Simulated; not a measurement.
# Se2Ge2Sc2, r2SCAN: a self-consistent calculation at fixed positions

Program: an electronic-structure code (development build), plane waves with its own PAW datasets. The cell is a known structure type with other elements put in, then strained and with its atoms displaced. It was generated, and needn't be a real material.

## Input

Lengths are in Å, energies in eV and positions fractional. Keys for the starting density, mixing and convergence are left out.

```yaml
crystal:
  lattice:
    - [3.659475, 0.020907, 0.007648]
    - [0.020907, 3.582075, 0.03242]
    - [0.016995, 0.072045, 7.911561]
  atoms:
    - { symbol: Se, position: [0.007692, 0.528268, 0.634984] }
    - { symbol: Se, position: [0.47477, 0.908527, 0.386561] }
    - { symbol: Ge, position: [0.980153, 0.986961, 0.017424] }
    - { symbol: Ge, position: [0.489501, 0.528504, 0.006507] }
    - { symbol: Sc, position: [0.00649, 0.553559, 0.250343] }
    - { symbol: Sc, position: [0.510823, 0.966234, 0.712056] }
kpoints:
  mp_grid: { grid: [5, 5, 3], shift: [0.0, 0.5, 0.0] }
magnetization:
  spin_polarized: false
scf:
  occupations: { method: fermi_dirac }
  lower_state_search: "off"
hamiltonian:
  pseudopotentials: { kind: paw }
  xc: r2scan
basis:
  ecutwfc: 500
```

## Result

- Free energy: -23847.9017 eV per cell, -3974.6503 eV per atom (its zero depends on the PAW datasets)
- Energy extrapolated to zero smearing: -23847.8711 eV per cell
- Valence electrons: 82
- k-points at the start of the run: 38
- Spin: not polarised

Electrons near each atom are the smooth valence density's integral over a sphere (radii in Å: Se 1.40, Ge 1.40, Sc 1.40). The spheres may overlap, only waves up to 11 Å⁻¹ are summed, and the values aren't ionic charges.

| Atom | Electrons |
|---|---|
| Se 1 | 15.28 |
| Se 2 | 15.32 |
| Ge 3 | 13.34 |
| Ge 4 | 13.29 |
| Sc 5 | 10.01 |
| Sc 6 | 9.81 |

Long-wave Fourier components of the smooth valence density, as its integral over the cell times exp(-iG·r), in electrons:

| h k l | d, Å | Re | Im |
|---|---|---|---|
| 0 0 1 | 7.910 | 2.49 | -0.84 |
| 0 0 2 | 3.955 | 7.45 | -6.87 |
| 1 0 0 | 3.659 | 0.12 | -1.69 |
| 0 1 0 | 3.582 | -1.39 | 15.5 |
| 1 0 1 | 3.326 | 1.12 | 4.24 |
| 1 0 -1 | 3.316 | 3.96 | 0.26 |
| 0 1 1 | 3.285 | 2.29 | -6.50 |
| 0 1 -1 | 3.241 | -4.93 | -1.01 |
| 1 0 2 | 2.692 | -2.16 | -18.4 |
| 1 0 -2 | 2.681 | -5.10 | 18.8 |
| 0 1 2 | 2.679 | 0.04 | 14.3 |
| 0 0 3 | 2.637 | 34.5 | -5.42 |
| 0 1 -2 | 2.631 | 5.60 | -14.4 |
| 1 1 0 | 2.574 | -9.92 | -2.30 |

This state isn't known to be the ground state.
